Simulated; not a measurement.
# ThC, a composed functional: a self-consistent calculation at fixed positions

Program: an electronic-structure code (development build), plane waves with its own PAW datasets. The cell is strained, with displaced atoms. It was generated, and needn't be a real material.

## Input

Lengths are in Å, energies in eV and positions fractional. Keys for the starting density, mixing and convergence are left out.

```yaml
crystal:
  lattice:
    - [0.004139, 2.961302, 2.920045]
    - [2.977864, -0.014757, 2.938942]
    - [2.962676, 2.965011, 0.00043]
  atoms:
    - { symbol: Th, position: [0.092365, 0.97701, 0.949148] }
    - { symbol: C, position: [0.511209, 0.504468, 0.479113] }
kpoints:
  mp_grid: { grid: [5, 5, 5], shift: [0.5, 0.5, 0.0] }
magnetization:
  spin_polarized: false
scf:
  occupations: { method: methfessel_paxton, width: 0.0207 }
  lower_state_search: "off"
hamiltonian:
  pseudopotentials: { kind: paw }
  xc: { exchange: r2scan, correlation: pbe }
basis:
  ecutwfc: 500
```

## Result

- Free energy: -13493.8438 eV per cell, -6746.9219 eV per atom (its zero depends on the PAW datasets)
- Energy extrapolated to zero smearing: -13493.8438 eV per cell
- Valence electrons: 16
- k-points at the start of the run: 63
- Spin: not polarised

Electrons near each atom are the smooth valence density's integral over a sphere (radii in Å: Th 1.40, C 1.06). The spheres may overlap, only waves up to 11 Å⁻¹ are summed, and the values aren't ionic charges.

| Atom | Electrons |
|---|---|
| Th 1 | 8.29 |
| C 2 | 3.40 |

Long-wave Fourier components of the smooth valence density, as the integral over the cell of the density times exp(-iG·r), in electrons:

| h k l | d, Å | Re | Im |
|---|---|---|---|
| 0 1 0 | 3.432 | 1.90 | 0.78 |
| 1 1 1 | 3.409 | 1.89 | -0.65 |
| 0 0 1 | 3.409 | 1.70 | 1.13 |
| 1 0 0 | 3.403 | 1.12 | -2.42 |
| 1 0 1 | 2.970 | 5.96 | -0.77 |
| 0 1 1 | 2.968 | 5.69 | 1.85 |
| 1 1 0 | 2.929 | 5.59 | -1.70 |
| 1 -1 0 | 2.103 | 2.17 | -0.95 |
| 1 1 2 | 2.096 | 2.43 | 0.45 |
| 0 1 -1 | 2.092 | 2.42 | -0.40 |
| 1 2 1 | 2.092 | 2.45 | 0.05 |
| 2 1 1 | 2.079 | 2.10 | -0.87 |
| 1 0 -1 | 2.078 | 1.89 | -1.23 |
| 1 -1 1 | 1.795 | -0.19 | -0.28 |

This state isn't known to be the ground state.
